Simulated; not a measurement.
# Zr6Al2Be, PBE: a self-consistent calculation at fixed positions

Program: an electronic-structure code (development build), plane waves with its own PAW datasets. The cell is a known structure type with other elements put in, at an estimated volume. It was generated, and needn't be a real material.

## Input

Lengths are in Å, energies in eV and positions fractional. Keys for the starting density, mixing and convergence are left out.

```yaml
crystal:
  lattice:
    - [7.812542, 0.0, 0.0]
    - [-3.906271, 6.765862, 0.0]
    - [0.0, 0.0, 3.314415]
  atoms:
    - { symbol: Zr, position: [0.2531, 0.0, 0.5] }
    - { symbol: Zr, position: [0.7469, 0.7469, 0.5] }
    - { symbol: Zr, position: [0.0, 0.2531, 0.5] }
    - { symbol: Al, position: [0.3333, 0.6667, 0.5] }
    - { symbol: Al, position: [0.6667, 0.3333, 0.5] }
    - { symbol: Be, position: [0.0, 0.0, 0.0] }
    - { symbol: Zr, position: [0.6035, 0.0, 0.0] }
    - { symbol: Zr, position: [0.3965, 0.3965, 0.0] }
    - { symbol: Zr, position: [0.0, 0.6035, 0.0] }
kpoints:
  mp_grid: { grid: [3, 3, 5], shift: [0.0, 0.0, 0.0] }
magnetization:
  spin_polarized: false
scf:
  occupations: { method: fermi_dirac, width: 0.0124 }
  lower_state_search: "off"
hamiltonian:
  pseudopotentials: { kind: paw }
  xc: pbe
basis:
  ecutwfc: 420
```

## Result

- Free energy: -26272.7319 eV per cell, -2919.1924 eV per atom (its zero depends on the PAW datasets)
- Energy extrapolated to zero smearing: -26272.7271 eV per cell
- Valence electrons: 80
- k-points at the start of the run: 12
- Spin: not polarised

Electrons near each atom are the smooth valence density's integral over a sphere (radii in Å: Zr 1.40, Al 1.40, Be 1.31). The spheres may overlap, only waves up to 11 Å⁻¹ are summed, and the values aren't ionic charges.

| Atom | Electrons |
|---|---|
| Zr 1 | 10.09 |
| Zr 2 | 10.09 |
| Zr 3 | 10.09 |
| Al 4 | 2.29 |
| Al 5 | 2.29 |
| Be 6 | 2.16 |
| Zr 7 | 10.06 |
| Zr 8 | 10.06 |
| Zr 9 | 10.06 |

Long-wave Fourier components of the smooth valence density, as its integral over the cell times exp(-iG·r), in electrons:

| h k l | d, Å | Re | Im |
|---|---|---|---|
| 1 0 0 | 6.766 | 3.19 | 0.00 |
| 0 1 0 | 6.766 | 3.19 | 0.00 |
| 1 -1 0 | 6.766 | 3.19 | 0.00 |
| 1 1 0 | 3.906 | -14.7 | 1.10 |
| 2 -1 0 | 3.906 | -14.7 | -1.10 |
| 1 -2 0 | 3.906 | -14.7 | 1.10 |
| 2 0 0 | 3.383 | 3.63 | 0.00 |
| 0 2 0 | 3.383 | 3.63 | 0.00 |
| 2 -2 0 | 3.383 | 3.63 | 0.00 |
| 0 0 1 | 3.314 | -0.93 | 0.00 |
| 0 1 1 | 2.977 | -7.92 | 0.00 |
| 0 1 -1 | 2.977 | -7.92 | 0.00 |
| 1 0 1 | 2.977 | -7.92 | 0.00 |
| 1 0 -1 | 2.977 | -7.92 | 0.00 |

This state isn't known to be the ground state.
